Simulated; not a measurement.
# BiN2Th2, r2SCAN: a self-consistent calculation at fixed positions

Program: an electronic-structure code (development build), plane waves with its own PAW datasets. The cell is strained, with displaced atoms. It was generated, and needn't be a real material.

## Input

Lengths are in Å, energies in eV and positions fractional. Keys for the starting density, mixing and convergence are left out.

```yaml
crystal:
  lattice:
    - [-0.022273, 4.037965, 0.001181]
    - [4.020161, -0.022273, 0.001758]
    - [1.996005, 2.005871, -6.742457]
  atoms:
    - { symbol: Bi, position: [0.982531, 0.004252, 0.991372] }
    - { symbol: "N", position: [0.264994, 0.766987, 0.499415] }
    - { symbol: "N", position: [0.728434, 0.244018, 0.508793] }
    - { symbol: Th, position: [0.323113, 0.364067, 0.324296] }
    - { symbol: Th, position: [0.626121, 0.644345, 0.695447] }
kpoints:
  mp_grid: { grid: [5, 5, 3], shift: [0.5, 0.0, 0.0] }
magnetization:
  spin_polarized: false
scf:
  occupations: { method: fermi_dirac }
  lower_state_search: "off"
hamiltonian:
  pseudopotentials: { kind: paw }
  xc: r2scan
basis:
  ecutwfc: 500
```

## Result

- Free energy: -39677.7830 eV per cell, -7935.5566 eV per atom (its zero depends on the PAW datasets)
- Energy extrapolated to zero smearing: -39677.7492 eV per cell
- Valence electrons: 49
- k-points at the start of the run: 38
- Spin: not polarised

Electrons near each atom are the smooth valence density's integral over a sphere (radii in Å: Bi 1.40, N 1.02, Th 1.40). The spheres may overlap, only waves up to 11 Å⁻¹ are summed, and the values aren't ionic charges.

| Atom | Electrons |
|---|---|
| Bi 1 | 12.99 |
| N 2 | 5.00 |
| N 3 | 4.98 |
| Th 4 | 8.67 |
| Th 5 | 8.66 |

Long-wave Fourier components of the smooth valence density, as the integral over the cell of the density times exp(-iG·r), in electrons:

| h k l | d, Å | Re | Im |
|---|---|---|---|
| 0 0 1 | 6.744 | -3.91 | 1.41 |
| 1 0 0 | 3.869 | 2.41 | 0.01 |
| 1 0 1 | 3.868 | 4.67 | 1.06 |
| 0 1 0 | 3.853 | 3.26 | -0.08 |
| 0 1 1 | 3.852 | 4.43 | 0.76 |
| 0 0 2 | 3.372 | 10.1 | 1.38 |
| 1 0 -1 | 3.005 | 16.4 | 2.16 |
| 1 0 2 | 3.003 | 15.0 | 2.00 |
| 0 1 -1 | 2.998 | 14.6 | -0.36 |
| 0 1 2 | 2.995 | 15.5 | -0.52 |
| 1 -1 0 | 2.865 | 7.47 | 1.95 |
| 1 1 1 | 2.833 | 7.38 | 1.77 |
| 1 -1 1 | 2.637 | 11.0 | 1.21 |
| 1 -1 -1 | 2.636 | 10.4 | 0.40 |

This state isn't known to be the ground state.
